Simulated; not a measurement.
# Li2SbAu, r2SCAN: a self-consistent calculation at fixed positions

Program: an electronic-structure code (development build), plane waves with its own PAW datasets. The cell is a known structure type with other elements put in, at an estimated volume. It was generated, and needn't be a real material.

## Input

Lengths are in Å, energies in eV and positions fractional. Keys for the starting density, mixing and convergence are left out.

```yaml
crystal:
  lattice:
    - [0.0, 3.266928, 3.266928]
    - [3.266928, 0.0, 3.266928]
    - [3.266928, 3.266928, 0.0]
  atoms:
    - { symbol: Li, position: [0.25, 0.25, 0.25] }
    - { symbol: Li, position: [0.5, 0.5, 0.5] }
    - { symbol: Sb, position: [0.0, 0.0, 0.0] }
    - { symbol: Au, position: [0.75, 0.75, 0.75] }
kpoints:
  mp_grid: { grid: [5, 5, 5], shift: [0.0, 0.0, 0.0] }
magnetization:
  spin_polarized: false
scf:
  occupations: { method: fermi_dirac, width: 0.0179 }
  lower_state_search: "off"
hamiltonian:
  pseudopotentials: { kind: paw }
  xc: r2scan
basis:
  ecutwfc: 500
```

## Result

- Free energy: -20075.1609 eV per cell, -5018.7902 eV per atom (its zero depends on the PAW datasets)
- Energy extrapolated to zero smearing: -20075.1602 eV per cell
- Valence electrons: 40
- k-points at the start of the run: 10
- Spin: not polarised

Electrons near each atom are the smooth valence density's integral over a sphere (radii in Å: Li 1.40, Sb 1.40, Au 1.40). The spheres may overlap, only waves up to 11 Å⁻¹ are summed, and the values aren't ionic charges.

| Atom | Electrons |
|---|---|
| Li 1 | 2.68 |
| Li 2 | 2.65 |
| Sb 3 | 13.21 |
| Au 4 | 17.92 |

Long-wave Fourier components of the smooth valence density, as its integral over the cell times exp(-iG·r), in electrons:

| h k l | d, Å | Re | Im |
|---|---|---|---|
| 1 1 1 | 3.772 | 8.44 | -11.8 |
| 0 1 0 | 3.772 | 8.44 | 11.8 |
| 1 0 0 | 3.772 | 8.44 | 11.8 |
| 0 0 1 | 3.772 | 8.44 | 11.8 |
| 0 1 1 | 3.267 | -3.06 | 0.00 |
| 1 0 1 | 3.267 | -3.06 | 0.00 |
| 1 1 0 | 3.267 | -3.06 | 0.00 |
| 0 1 -1 | 2.310 | 18.8 | 0.00 |
| 1 0 -1 | 2.310 | 18.8 | 0.00 |
| 1 1 2 | 2.310 | 18.8 | 0.00 |
| 1 2 1 | 2.310 | 18.8 | 0.00 |
| 1 -1 0 | 2.310 | 18.8 | 0.00 |
| 2 1 1 | 2.310 | 18.8 | 0.00 |
| 0 2 1 | 1.970 | 4.24 | -5.34 |

This state isn't known to be the ground state.
